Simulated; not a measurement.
# AuK2Cl6, LDA: a self-consistent calculation at fixed positions

Program: an electronic-structure code (development build), plane waves with its own PAW datasets. The cell is a known structure type with other elements put in, then strained and with its atoms displaced. It was generated, and needn't be a real material.

## Input

Lengths are in Å, energies in eV and positions fractional. Keys for the starting density, mixing and convergence are left out.

```yaml
crystal:
  lattice:
    - [0.125323, 5.07976, 5.04659]
    - [5.079594, 0.176076, 4.995837]
    - [5.113334, 5.062747, 0.142336]
  atoms:
    - { symbol: Au, position: [0.993894, 0.978556, 0.022406] }
    - { symbol: K, position: [0.248521, 0.24004, 0.264478] }
    - { symbol: K, position: [0.76038, 0.742788, 0.756645] }
    - { symbol: Cl, position: [0.765541, 0.220931, 0.239048] }
    - { symbol: Cl, position: [0.237187, 0.763796, 0.24136] }
    - { symbol: Cl, position: [0.208861, 0.758601, 0.777213] }
    - { symbol: Cl, position: [0.769854, 0.244316, 0.746321] }
    - { symbol: Cl, position: [0.227807, 0.217137, 0.786058] }
    - { symbol: Cl, position: [0.766969, 0.761634, 0.231187] }
kpoints:
  mp_grid: { grid: [3, 3, 3], shift: [0.0, 0.0, 0.5] }
magnetization:
  spin_polarized: false
scf:
  occupations: { method: fermi_dirac }
  lower_state_search: "off"
hamiltonian:
  pseudopotentials: { kind: paw }
  xc: lda
basis:
  ecutwfc: 420
```

## Result

- Free energy: -22130.3574 eV per cell, -2458.9286 eV per atom (its zero depends on the PAW datasets)
- Energy extrapolated to zero smearing: -22130.3012 eV per cell
- Valence electrons: 79
- k-points at the start of the run: 14
- Spin: not polarised

Electrons near each atom are the smooth valence density's integral over a sphere (radii in Å: Au 1.40, K 1.40, Cl 1.28). The spheres may overlap, only waves up to 11 Å⁻¹ are summed, and the values aren't ionic charges.

| Atom | Electrons |
|---|---|
| Au 1 | 18.21 |
| K 2 | 7.77 |
| K 3 | 7.78 |
| Cl 4 | 6.19 |
| Cl 5 | 6.20 |
| Cl 6 | 6.17 |
| Cl 7 | 6.12 |
| Cl 8 | 6.17 |
| Cl 9 | 6.27 |

Long-wave Fourier components of the smooth valence density, as its integral over the cell times exp(-iG·r), in electrons:

| h k l | d, Å | Re | Im |
|---|---|---|---|
| 1 1 1 | 5.931 | 18.5 | 0.65 |
| 1 0 0 | 5.738 | 21.5 | 0.77 |
| 0 0 1 | 5.709 | 19.2 | -2.36 |
| 0 1 0 | 5.658 | 19.8 | 2.30 |
| 0 1 1 | 5.031 | 12.9 | 0.22 |
| 1 0 1 | 4.979 | 12.5 | -0.55 |
| 1 1 0 | 4.947 | 12.6 | 2.49 |
| 1 1 2 | 3.595 | 15.9 | -3.51 |
| 2 1 1 | 3.579 | 16.0 | 1.49 |
| 1 2 1 | 3.558 | 16.3 | -0.08 |
| 1 0 -1 | 3.497 | 16.4 | 0.62 |
| 1 -1 0 | 3.485 | 16.1 | -2.75 |
| 0 1 -1 | 3.443 | 15.5 | 5.38 |
| 1 2 2 | 3.079 | 10.2 | 0.08 |

This state isn't known to be the ground state.
